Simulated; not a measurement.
# Ga2Pr2S4, r2SCAN: a self-consistent calculation at fixed positions

Program: an electronic-structure code (development build), plane waves with its own PAW datasets. The cell is a known structure type with other elements put in, then strained and with its atoms displaced. It was generated, and needn't be a real material.

## Input

Lengths are in Å, energies in eV and positions fractional. Keys for the starting density, mixing and convergence are left out.

```yaml
crystal:
  lattice:
    - [3.58221, 5.791596, -0.018569]
    - [3.4176, -5.691512, 0.079113]
    - [2.129962, 0.074549, -4.941721]
  atoms:
    - { symbol: Ga, position: [0.021011, 0.009648, 0.723983] }
    - { symbol: Ga, position: [0.982072, 0.940503, 0.274222] }
    - { symbol: Pr, position: [0.335294, 0.645257, 0.74684] }
    - { symbol: Pr, position: [0.625659, 0.359627, 0.269859] }
    - { symbol: S, position: [0.2802, 0.088586, 0.910487] }
    - { symbol: S, position: [0.886167, 0.674206, 0.610963] }
    - { symbol: S, position: [0.732686, 0.940137, 0.086788] }
    - { symbol: S, position: [0.130001, 0.28773, 0.365208] }
kpoints:
  mp_grid: { grid: [3, 3, 4], shift: [0.0, 0.5, 0.5] }
magnetization:
  spin_polarized: false
scf:
  occupations: { method: cold, width: 0.0575 }
hamiltonian:
  pseudopotentials: { kind: paw }
  xc: r2scan
basis:
  ecutwfc: 500
```

## Result

- Free energy: -25102.1814 eV per cell, -3137.7727 eV per atom (its zero depends on the PAW datasets)
- Energy extrapolated to zero smearing: -25102.1725 eV per cell
- Valence electrons: 76
- k-points at the start of the run: 18
- Spin: not polarised

Electrons near each atom are the smooth valence density's integral over a sphere (radii in Å: Ga 1.40, Pr 1.40, S 1.32). The spheres may overlap, only waves up to 11 Å⁻¹ are summed, and the values aren't ionic charges.

| Atom | Electrons |
|---|---|
| Ga 1 | 12.89 |
| Ga 2 | 13.09 |
| Pr 3 | 10.35 |
| Pr 4 | 10.36 |
| S 5 | 5.61 |
| S 6 | 5.63 |
| S 7 | 5.50 |
| S 8 | 5.56 |

Long-wave Fourier components of the smooth valence density, as its integral over the cell times exp(-iG·r), in electrons:

| h k l | d, Å | Re | Im |
|---|---|---|---|
| 1 -1 0 | 5.739 | 24.7 | -4.94 |
| 1 0 0 | 5.671 | 16.2 | -2.02 |
| 0 1 0 | 5.578 | 15.0 | 2.47 |
| 0 0 1 | 4.959 | -3.58 | -0.45 |
| 1 0 1 | 4.617 | 8.63 | 0.74 |
| 0 1 1 | 4.508 | -6.24 | -0.22 |
| 1 -1 1 | 3.786 | -10.9 | -0.33 |
| 1 -1 -1 | 3.720 | 4.69 | 4.45 |
| 1 1 1 | 3.365 | 4.04 | 0.93 |
| 2 -1 0 | 3.319 | 29.3 | -1.63 |
| 1 -2 0 | 3.263 | 26.5 | -1.57 |
| 1 1 0 | 3.226 | 21.0 | 4.00 |
| 0 1 -1 | 3.221 | 11.7 | -0.69 |
| 1 0 -1 | 3.218 | -18.0 | -1.25 |

This state isn't known to be the ground state.
